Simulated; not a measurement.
# Si2Cd6Rb2, r2SCAN: a self-consistent calculation at fixed positions

Program: an electronic-structure code (development build), plane waves with its own PAW datasets. The cell is a known structure type with other elements put in, at an estimated volume. It was generated, and needn't be a real material.

## Input

Lengths are in Å, energies in eV and positions fractional. Keys for the starting density, mixing and convergence are left out.

```yaml
crystal:
  lattice:
    - [7.73463, 0.0, 0.0]
    - [0.0, 6.72084, 0.0]
    - [-1.579993, 0.0, 5.389192]
  atoms:
    - { symbol: Si, position: [0.1205, 0.25, 0.0738] }
    - { symbol: Si, position: [0.8795, 0.75, 0.9262] }
    - { symbol: Cd, position: [0.1256, 0.25, 0.6761] }
    - { symbol: Cd, position: [0.8744, 0.75, 0.3239] }
    - { symbol: Cd, position: [0.3233, 0.0062, 0.1878] }
    - { symbol: Cd, position: [0.6767, 0.5062, 0.8122] }
    - { symbol: Cd, position: [0.6767, 0.9938, 0.8122] }
    - { symbol: Cd, position: [0.3233, 0.4938, 0.1878] }
    - { symbol: Rb, position: [0.7057, 0.25, 0.3257] }
    - { symbol: Rb, position: [0.2943, 0.75, 0.6743] }
kpoints:
  mp_grid: { grid: [3, 3, 4], shift: [0.5, 0.5, 0.0] }
magnetization:
  spin_polarized: false
scf:
  occupations: { method: cold, width: 0.0166 }
  lower_state_search: "off"
hamiltonian:
  pseudopotentials: { kind: paw }
  xc: r2scan
basis:
  ecutwfc: 500
```

## Result

- Free energy: -57434.9814 eV per cell, -5743.4981 eV per atom (its zero depends on the PAW datasets)
- Energy extrapolated to zero smearing: -57434.9813 eV per cell
- Valence electrons: 146
- k-points at the start of the run: 14
- Spin: not polarised

Electrons near each atom are the smooth valence density's integral over a sphere (radii in Å: Si 1.40, Cd 1.40, Rb 1.40). The spheres may overlap, only waves up to 11 Å⁻¹ are summed, and the values aren't ionic charges.

| Atom | Electrons |
|---|---|
| Si 1 | 3.79 |
| Si 2 | 3.79 |
| Cd 3 | 18.84 |
| Cd 4 | 18.84 |
| Cd 5 | 18.89 |
| Cd 6 | 18.89 |
| Cd 7 | 18.89 |
| Cd 8 | 18.89 |
| Rb 9 | 7.53 |
| Rb 10 | 7.53 |

Long-wave Fourier components of the smooth valence density, as its integral over the cell times exp(-iG·r), in electrons:

| h k l | d, Å | Re | Im |
|---|---|---|---|
| 1 0 0 | 7.422 | -6.29 | 0.00 |
| 0 0 1 | 5.389 | 9.77 | 0.00 |
| 1 0 -1 | 5.095 | 8.29 | 0.00 |
| 1 1 0 | 4.982 | -17.7 | 0.00 |
| 1 -1 0 | 4.982 | 17.7 | 0.00 |
| 0 1 1 | 4.204 | 14.3 | 0.00 |
| 0 1 -1 | 4.204 | -14.3 | 0.00 |
| 1 1 -1 | 4.060 | -20.4 | 0.00 |
| 1 -1 -1 | 4.060 | 20.4 | 0.00 |
| 1 0 1 | 3.873 | -40.1 | 0.00 |
| 2 0 0 | 3.711 | -45.4 | 0.00 |
| 2 0 -1 | 3.560 | -74.0 | 0.00 |
| 0 2 0 | 3.360 | 16.1 | 0.00 |
| 1 1 1 | 3.356 | 22.7 | 0.00 |

This state isn't known to be the ground state.
